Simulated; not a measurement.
# Li3Zn4P4, PBEsol: a self-consistent calculation at fixed positions

Program: an electronic-structure code (development build), plane waves with its own PAW datasets. The cell is a crystal's, with a point defect. It was generated, and needn't be a real material.

## Input

Lengths are in Å, energies in eV and positions fractional. Keys for the starting density, mixing and convergence are left out.

```yaml
crystal:
  lattice:
    - [-2.807502, 5.673998, 2.829934]
    - [2.927431, -2.805556, 5.716911]
    - [2.782487, 2.791716, 0.065552]
  atoms:
    - { symbol: Li, position: [0.337479, 0.548455, 0.377211] }
    - { symbol: Li, position: [0.383881, 0.074478, 0.757018] }
    - { symbol: Li, position: [0.848044, 0.295831, 0.060356] }
    - { symbol: Zn, position: [0.098229, 0.185348, 0.413264] }
    - { symbol: Zn, position: [0.147137, 0.70633, 0.897529] }
    - { symbol: Zn, position: [0.633127, 0.959252, 0.132865] }
    - { symbol: Zn, position: [0.694374, 0.496112, 0.700655] }
    - { symbol: P, position: [0.008548, 0.022521, 0.018381] }
    - { symbol: P, position: [0.009234, 0.511623, 0.558155] }
    - { symbol: P, position: [0.460612, 0.755155, 0.788651] }
    - { symbol: P, position: [0.528894, 0.218465, 0.167913] }
kpoints:
  mp_grid: { grid: [3, 3, 5], shift: [0.5, 0.0, 0.5] }
magnetization:
  spin_polarized: false
scf:
  occupations: { method: fermi_dirac }
  lower_state_search: "off"
hamiltonian:
  pseudopotentials: { kind: paw }
  xc: pbesol
basis:
  ecutwfc: 420
```

## Result

- Free energy: -16694.2577 eV per cell, -1517.6598 eV per atom (its zero depends on the PAW datasets)
- Energy extrapolated to zero smearing: -16694.2068 eV per cell
- Valence electrons: 77
- k-points at the start of the run: 23
- Spin: not polarised

Electrons near each atom are the smooth valence density's integral over a sphere (radii in Å: Li 1.40, Zn 1.40, P 1.39). The spheres may overlap, only waves up to 11 Å⁻¹ are summed, and the values aren't ionic charges.

| Atom | Electrons |
|---|---|
| Li 1 | 3.16 |
| Li 2 | 3.22 |
| Li 3 | 3.49 |
| Zn 4 | 11.51 |
| Zn 5 | 11.73 |
| Zn 6 | 11.63 |
| Zn 7 | 11.45 |
| P 8 | 4.71 |
| P 9 | 4.92 |
| P 10 | 4.78 |
| P 11 | 4.82 |

Long-wave Fourier components of the smooth valence density, as its integral over the cell times exp(-iG·r), in electrons:

| h k l | d, Å | Re | Im |
|---|---|---|---|
| 0 1 0 | 6.893 | 1.09 | -0.15 |
| 1 0 0 | 6.506 | 2.81 | 0.79 |
| 1 -1 0 | 5.223 | -7.29 | 2.25 |
| 1 1 0 | 4.357 | 0.76 | -6.53 |
| 1 0 1 | 3.794 | -4.86 | 3.78 |
| 0 0 1 | 3.748 | 5.57 | 3.52 |
| 0 2 0 | 3.446 | 4.12 | -9.91 |
| 0 1 1 | 3.407 | -2.10 | -4.24 |
| 1 -1 1 | 3.359 | 2.61 | -4.31 |
| 1 -2 0 | 3.301 | 1.86 | 28.8 |
| 1 1 1 | 3.289 | 11.5 | 24.9 |
| 2 0 0 | 3.253 | -0.37 | -25.7 |
| 0 1 -1 | 3.189 | 19.0 | 27.6 |
| 2 -1 0 | 3.170 | 6.35 | 0.71 |

This state isn't known to be the ground state.
